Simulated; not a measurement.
# B2I5, a composed functional: a self-consistent calculation at fixed positions

Program: an electronic-structure code (development build), plane waves with its own PAW datasets. The cell is a crystal's, with a point defect. It was generated, and needn't be a real material.

## Input

Lengths are in Å, energies in eV and positions fractional. Keys for the starting density, mixing and convergence are left out.

```yaml
crystal:
  lattice:
    - [3.535113, 6.111715, 0.017856]
    - [-3.599782, 6.149052, 0.127988]
    - [-0.114302, 0.087391, 7.210451]
  atoms:
    - { symbol: B, position: [0.673488, 0.657145, 0.242237] }
    - { symbol: B, position: [0.33215, 0.3288, 0.745568] }
    - { symbol: I, position: [0.347835, 0.968491, 0.256434] }
    - { symbol: I, position: [0.692987, 0.350678, 0.246436] }
    - { symbol: I, position: [0.638957, 0.042329, 0.760097] }
    - { symbol: I, position: [0.960096, 0.689561, 0.247198] }
    - { symbol: I, position: [0.307813, 0.652641, 0.752736] }
kpoints:
  mp_grid: { grid: [3, 3, 3], shift: [0.0, 0.0, 0.0] }
magnetization:
  spin_polarized: false
scf:
  occupations: { method: fermi_dirac }
  lower_state_search: "off"
hamiltonian:
  pseudopotentials: { kind: paw }
  xc:
    exchange: { pbe: { weight: 1.0, kappa: 1.252, mu: 0.1979 } }
    correlation: pbe
total_charge: -1
basis:
  ecutwfc: 420
```

## Result

- Free energy: -37797.8004 eV per cell, -5399.6858 eV per atom (its zero depends on the PAW datasets)
- Energy extrapolated to zero smearing: -37797.7343 eV per cell
- Valence electrons: 92
- k-points at the start of the run: 14
- Spin: not polarised

Electrons near each atom are the smooth valence density's integral over a sphere (radii in Å: B 1.15, I 1.40). The spheres may overlap, only waves up to 11 Å⁻¹ are summed, and the values aren't ionic charges.

| Atom | Electrons |
|---|---|
| B 1 | 2.71 |
| B 2 | 2.51 |
| I 3 | 15.12 |
| I 4 | 15.19 |
| I 5 | 15.21 |
| I 6 | 15.17 |
| I 7 | 15.16 |

Long-wave Fourier components of the smooth valence density, as its integral over the cell times exp(-iG·r), in electrons:

| h k l | d, Å | Re | Im |
|---|---|---|---|
| 0 0 1 | 7.206 | 1.27 | -15.0 |
| 0 1 0 | 6.191 | 3.52 | 12.7 |
| 1 0 0 | 6.138 | -16.4 | 2.81 |
| 1 1 0 | 6.129 | 5.08 | 11.4 |
| 0 1 1 | 4.789 | 0.37 | 5.08 |
| 1 1 1 | 4.724 | -23.9 | 8.98 |
| 1 0 -1 | 4.707 | -11.2 | 15.3 |
| 1 0 1 | 4.639 | 10.7 | -12.5 |
| 1 1 -1 | 4.615 | 24.1 | -6.32 |
| 0 1 -1 | 4.608 | -0.58 | -5.04 |
| 0 0 2 | 3.603 | -61.2 | 1.60 |
| 1 -1 0 | 3.566 | -28.9 | -12.9 |
| 1 2 0 | 3.561 | -25.2 | -8.84 |
| 2 1 0 | 3.530 | -18.8 | 7.11 |

This state isn't known to be the ground state.
